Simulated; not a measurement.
# DyO4H4, LDA: a self-consistent calculation at fixed positions

Program: an electronic-structure code (development build), plane waves with its own PAW datasets. The system is an isolated atom, molecule or cluster in a periodic box.

## Input

Lengths are in Å, energies in eV and positions fractional. Keys for the starting density, mixing and convergence are left out.

```yaml
crystal:
  lattice:
    - [16.475042, 0.0, 0.0]
    - [0.0, 16.475042, 0.0]
    - [0.0, 0.0, 16.475042]
  atoms:
    - { symbol: Dy, position: [0.5, 0.5, 0.5] }
    - { symbol: O, position: [0.645046796, 0.5, 0.5] }
    - { symbol: H, position: [0.669932924, 0.5, 0.553414127] }
    - { symbol: O, position: [0.5, 0.645046796, 0.5] }
    - { symbol: H, position: [0.5, 0.669932924, 0.553414127] }
    - { symbol: O, position: [0.354953204, 0.5, 0.5] }
    - { symbol: H, position: [0.330067076, 0.5, 0.553414127] }
    - { symbol: O, position: [0.5, 0.354953204, 0.5] }
    - { symbol: H, position: [0.5, 0.330067076, 0.553414127] }
kpoints:
  mp_grid: { grid: [1, 1, 1], shift: [0.0, 0.0, 0.0] }
magnetization:
  spin_polarized: false
scf:
  occupations: { method: fermi_dirac, width: 0.0352 }
  lower_state_search: "off"
hamiltonian:
  pseudopotentials: { kind: paw }
  xc: lda
basis:
  ecutwfc: 420
```

## Result

- Free energy: -12666.8695 eV per cell, -1407.4299 eV per atom (its zero depends on the PAW datasets)
- Energy extrapolated to zero smearing: -12666.7321 eV per cell
- Valence electrons: 48
- k-points at the start of the run: 1
- Spin: not polarised

Electrons near each atom are the smooth valence density's integral over a sphere (radii in Å: Dy 1.40, O 0.95, H 0.66). The spheres may overlap, only waves up to 11 Å⁻¹ are summed, and the values aren't ionic charges.

| Atom | Electrons |
|---|---|
| Dy 1 | 17.69 |
| O 2 | 5.66 |
| H 3 | 1.03 |
| O 4 | 5.66 |
| H 5 | 1.03 |
| O 6 | 5.66 |
| H 7 | 1.03 |
| O 8 | 5.66 |
| H 9 | 1.03 |

Long-wave Fourier components of the smooth valence density, as its integral over the cell times exp(-iG·r), in electrons:

| h k l | d, Å | Re | Im |
|---|---|---|---|
| 0 0 1 | 16.475 | -47.2 | 0.95 |
| 0 1 0 | 16.475 | -41.5 | 0.00 |
| 1 0 0 | 16.475 | -41.5 | 0.00 |
| 0 1 1 | 11.650 | 40.9 | -0.72 |
| 0 1 -1 | 11.650 | 40.9 | 0.72 |
| 1 0 1 | 11.650 | 40.9 | -0.72 |
| 1 0 -1 | 11.650 | 40.9 | 0.72 |
| 1 1 0 | 11.650 | 35.2 | 0.00 |
| 1 -1 0 | 11.650 | 35.2 | 0.00 |
| 1 1 1 | 9.512 | -34.7 | 0.49 |
| 1 1 -1 | 9.512 | -34.7 | -0.49 |
| 1 -1 1 | 9.512 | -34.7 | 0.49 |
| 1 -1 -1 | 9.512 | -34.7 | -0.49 |
| 0 0 2 | 8.238 | 44.9 | -1.72 |

This state isn't known to be the ground state.
